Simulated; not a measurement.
# O4Ti2V2, r2SCAN +U with spin-orbit coupling: a self-consistent calculation at fixed positions

Program: an electronic-structure code (development build), plane waves with its own PAW datasets. The cell is a known structure type with other elements put in, at an estimated volume. It was generated, and needn't be a real material.

## Input

Lengths are in Å, energies in eV and positions fractional. Keys for the starting density, mixing and convergence are left out.

```yaml
crystal:
  lattice:
    - [3.102535, 0.0, 0.0]
    - [-1.551268, 2.686877, 0.0]
    - [0.0, 0.0, 11.703765]
  atoms:
    - { symbol: O, position: [0.3333, 0.6667, 0.0892] }
    - { symbol: O, position: [0.6666, 0.3333, 0.5892] }
    - { symbol: O, position: [0.3333, 0.6667, 0.4108] }
    - { symbol: O, position: [0.6667, 0.3334, 0.9108] }
    - { symbol: Ti, position: [0.3333, 0.6667, 0.25], spin: 1, spin_axis: [-0.26766, 0.21284, -0.93971] }
    - { symbol: Ti, position: [0.6666, 0.3333, 0.75], spin: 1, spin_axis: [-0.26766, 0.21284, -0.93971] }
    - { symbol: V, position: [0.0, 0.0, 0.0], spin: 2, spin_axis: [-0.26766, 0.21284, -0.93971] }
    - { symbol: V, position: [0.0, 0.0, 0.5], spin: 2, spin_axis: [-0.26766, 0.21284, -0.93971] }
kpoints:
  mp_grid: { grid: [7, 7, 2], shift: [0.0, 0.0, 0.0] }
magnetization:
  noncollinear: true
  spin_orbit: true
scf:
  occupations: { method: fermi_dirac }
hamiltonian:
  pseudopotentials: { kind: paw_fr }
  xc: r2scan
  hubbard:
    projectors: all-electron-ortho-atomic
    sites: [{ species: V, l: d, u_eff: 5.59 }]
basis:
  ecutwfc: 500
```

## Result

- Free energy: -13116.1105 eV per cell, -1639.5138 eV per atom (its zero depends on the PAW datasets)
- Energy extrapolated to zero smearing: -13116.0723 eV per cell
- Valence electrons: 74
- k-points at the start of the run: 98
- Spin: spinor wavefunctions
- Total spin moment of the cell: about (-1.6, 1.2, -5.5) μB

Electrons near each atom are the smooth valence density's integral over a sphere (radii in Å: O 0.95, Ti 1.40, V 1.40). The spheres may overlap, only waves up to 11 Å⁻¹ are summed, and the values aren't ionic charges. The spin moments are the program's own, under a smooth weight round each atom that overlaps its neighbours', so an atom can show some of a neighbour's spin and they needn't add up to the total.

| Atom | Electrons | Spin moment (x, y, z), μB |
|---|---|---|
| O 1 | 5.84 | -0.08, 0.06, -0.27 |
| O 2 | 5.84 | -0.08, 0.06, -0.27 |
| O 3 | 5.84 | -0.08, 0.06, -0.27 |
| O 4 | 5.84 | -0.08, 0.06, -0.27 |
| Ti 5 | 11.31 | -0.03, 0.03, -0.11 |
| Ti 6 | 11.31 | -0.03, 0.03, -0.11 |
| V 7 | 12.54 | -0.63, 0.50, -2.20 |
| V 8 | 12.54 | -0.63, 0.50, -2.20 |

Eigenvalues of the Hubbard occupation matrices (spin and orbital together):

- V 7 3d: 0.04 0.04 0.04 0.12 0.12 0.14 0.14 0.88 0.98 0.98
- V 8 3d: 0.04 0.04 0.04 0.12 0.12 0.14 0.14 0.88 0.98 0.98

Long-wave Fourier components of the smooth valence density, as its integral over the cell times exp(-iG·r), in electrons:

| h k l | d, Å | Re | Im |
|---|---|---|---|
| 0 0 2 | 5.852 | 12.0 | 0.00 |
| 0 0 4 | 2.926 | 19.4 | 0.00 |
| 0 1 0 | 2.687 | 0.48 | 0.00 |
| 1 -1 0 | 2.687 | 0.48 | 0.00 |
| 1 0 0 | 2.687 | 0.48 | 0.00 |
| 0 1 1 | 2.619 | 18.7 | 0.00 |
| 0 1 -1 | 2.619 | -18.7 | 0.00 |
| 1 -1 1 | 2.619 | 18.7 | 0.01 |
| 1 -1 -1 | 2.619 | -18.7 | -0.01 |
| 1 0 1 | 2.619 | -18.7 | 0.00 |
| 1 0 -1 | 2.619 | 18.7 | 0.01 |
| 0 1 2 | 2.442 | 16.9 | 0.00 |
| 0 1 -2 | 2.442 | 16.9 | 0.00 |
| 1 -1 2 | 2.442 | 16.9 | 0.00 |

This state isn't known to be the ground state.
